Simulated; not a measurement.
# HoGe2Al2, PBE: a self-consistent calculation at fixed positions

Program: an electronic-structure code (development build), plane waves with its own PAW datasets. The cell is a known structure type with other elements put in, then strained and with its atoms displaced. It was generated, and needn't be a real material.

## Input

Lengths are in Å, energies in eV and positions fractional. Keys for the starting density, mixing and convergence are left out.

```yaml
crystal:
  lattice:
    - [1.989107, 3.466074, -0.003309]
    - [-1.99746, 3.470897, -0.001259]
    - [-0.003561, -0.004581, 6.966474]
  atoms:
    - { symbol: Ho, position: [0.013009, 0.990297, 0.024804] }
    - { symbol: Ge, position: [0.349249, 0.347613, 0.24138] }
    - { symbol: Ge, position: [0.635868, 0.640304, 0.705291] }
    - { symbol: Al, position: [0.369818, 0.325953, 0.668119] }
    - { symbol: Al, position: [0.669483, 0.647796, 0.385313] }
kpoints:
  mp_grid: { grid: [5, 5, 3], shift: [0.5, 0.5, 0.0] }
magnetization:
  spin_polarized: false
scf:
  occupations: { method: fermi_dirac }
  lower_state_search: "off"
hamiltonian:
  pseudopotentials: { kind: paw }
  xc: pbe
basis:
  ecutwfc: 420
```

## Result

- Free energy: -20981.9281 eV per cell, -4196.3856 eV per atom (its zero depends on the PAW datasets)
- Energy extrapolated to zero smearing: -20981.5879 eV per cell
- Valence electrons: 55
- k-points at the start of the run: 38
- Spin: not polarised

Electrons near each atom are the smooth valence density's integral over a sphere (radii in Å: Ho 1.40, Ge 1.40, Al 1.40). The spheres may overlap, only waves up to 11 Å⁻¹ are summed, and the values aren't ionic charges.

| Atom | Electrons |
|---|---|
| Ho 1 | 19.06 |
| Ge 2 | 13.30 |
| Ge 3 | 13.58 |
| Al 4 | 2.55 |
| Al 5 | 2.41 |

Long-wave Fourier components of the smooth valence density, as its integral over the cell times exp(-iG·r), in electrons:

| h k l | d, Å | Re | Im |
|---|---|---|---|
| 0 0 1 | 6.966 | 13.1 | -3.00 |
| 0 0 2 | 3.483 | -5.61 | -11.3 |
| 1 1 0 | 3.469 | 9.11 | -0.76 |
| 0 1 0 | 3.460 | 1.16 | 0.37 |
| 1 0 0 | 3.453 | 0.74 | -1.70 |
| 1 1 -1 | 3.107 | -3.71 | 3.60 |
| 1 1 1 | 3.103 | 32.2 | 2.66 |
| 0 1 1 | 3.099 | 0.94 | -4.42 |
| 0 1 -1 | 3.099 | 30.1 | 0.67 |
| 1 0 -1 | 3.096 | 30.3 | -1.03 |
| 1 0 1 | 3.092 | 0.85 | -6.66 |
| 1 1 -2 | 2.459 | 18.6 | 1.35 |
| 1 1 2 | 2.456 | 11.5 | -3.73 |
| 0 1 2 | 2.455 | 23.4 | 1.97 |

This state isn't known to be the ground state.
